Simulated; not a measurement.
# O6ZnW2, PBE +U: a self-consistent calculation at fixed positions

Program: an electronic-structure code (development build), plane waves with its own PAW datasets. The cell is a known structure type with other elements put in, at an estimated volume. It was generated, and needn't be a real material.

## Input

Lengths are in Å, energies in eV and positions fractional. Keys for the starting density, mixing and convergence are left out.

```yaml
crystal:
  lattice:
    - [0.0, 3.637104, 0.0]
    - [4.766608, -1.818552, 0.0]
    - [2.490808, 0.0, -6.307126]
  atoms:
    - { symbol: O, position: [0.995, 0.94, 0.716] }
    - { symbol: O, position: [0.055, 0.06, 0.284] }
    - { symbol: O, position: [0.703, 0.384, 0.432] }
    - { symbol: O, position: [0.319, 0.616, 0.568] }
    - { symbol: O, position: [0.703, 0.304, 0.891] }
    - { symbol: O, position: [0.399, 0.696, 0.109] }
    - { symbol: Zn, position: [0.0, 0.0, 0.0] }
    - { symbol: W, position: [0.826, 0.618, 0.653] }
    - { symbol: W, position: [0.208, 0.382, 0.347] }
kpoints:
  mp_grid: { grid: [5, 4, 3], shift: [0.0, 0.0, 0.5] }
magnetization:
  spin_polarized: false
scf:
  occupations: { method: fermi_dirac }
  lower_state_search: "off"
hamiltonian:
  pseudopotentials: { kind: paw }
  xc: pbe
  hubbard:
    projectors: all-electron-ortho-atomic
    sites: [{ species: W, l: d, u_eff: 2.22 }]
basis:
  ecutwfc: 420
```

## Result

- Free energy: -27487.5870 eV per cell, -3054.1763 eV per atom (its zero depends on the PAW datasets)
- Energy extrapolated to zero smearing: -27487.4939 eV per cell
- Valence electrons: 76
- k-points at the start of the run: 31
- Spin: not polarised

Electrons near each atom are the smooth valence density's integral over a sphere (radii in Å: O 0.95, Zn 1.40, W 1.40). The spheres may overlap, only waves up to 11 Å⁻¹ are summed, and the values aren't ionic charges.

| Atom | Electrons |
|---|---|
| O 1 | 5.84 |
| O 2 | 5.84 |
| O 3 | 5.91 |
| O 4 | 5.91 |
| O 5 | 5.78 |
| O 6 | 5.78 |
| Zn 7 | 11.26 |
| W 8 | 13.89 |
| W 9 | 13.89 |

Eigenvalues of the Hubbard occupation matrices (for one spin):

- W 8 5d: 0.34 0.36 0.38 0.41 0.50
- W 9 5d: 0.34 0.36 0.38 0.41 0.50

Long-wave Fourier components of the smooth valence density, as its integral over the cell times exp(-iG·r), in electrons:

| h k l | d, Å | Re | Im |
|---|---|---|---|
| 0 0 1 | 6.307 | -6.41 | 0.00 |
| 0 1 1 | 4.484 | 9.17 | 0.00 |
| 0 1 0 | 4.433 | -6.28 | 0.00 |
| 1 0 0 | 3.365 | 15.2 | -0.12 |
| 1 -1 0 | 3.365 | 15.2 | -0.12 |
| 0 1 2 | 3.180 | 23.8 | 0.00 |
| 1 0 1 | 3.157 | -11.5 | 4.51 |
| 1 -1 -1 | 3.157 | -11.5 | 4.51 |
| 0 0 2 | 3.154 | 2.77 | 0.00 |
| 0 1 -1 | 3.127 | 25.6 | 0.00 |
| 1 0 -1 | 2.811 | 15.4 | -0.90 |
| 1 -1 1 | 2.811 | 15.4 | -0.90 |
| 1 0 2 | 2.480 | -4.23 | 2.78 |
| 1 -1 -2 | 2.480 | -4.23 | 2.78 |

This state isn't known to be the ground state.
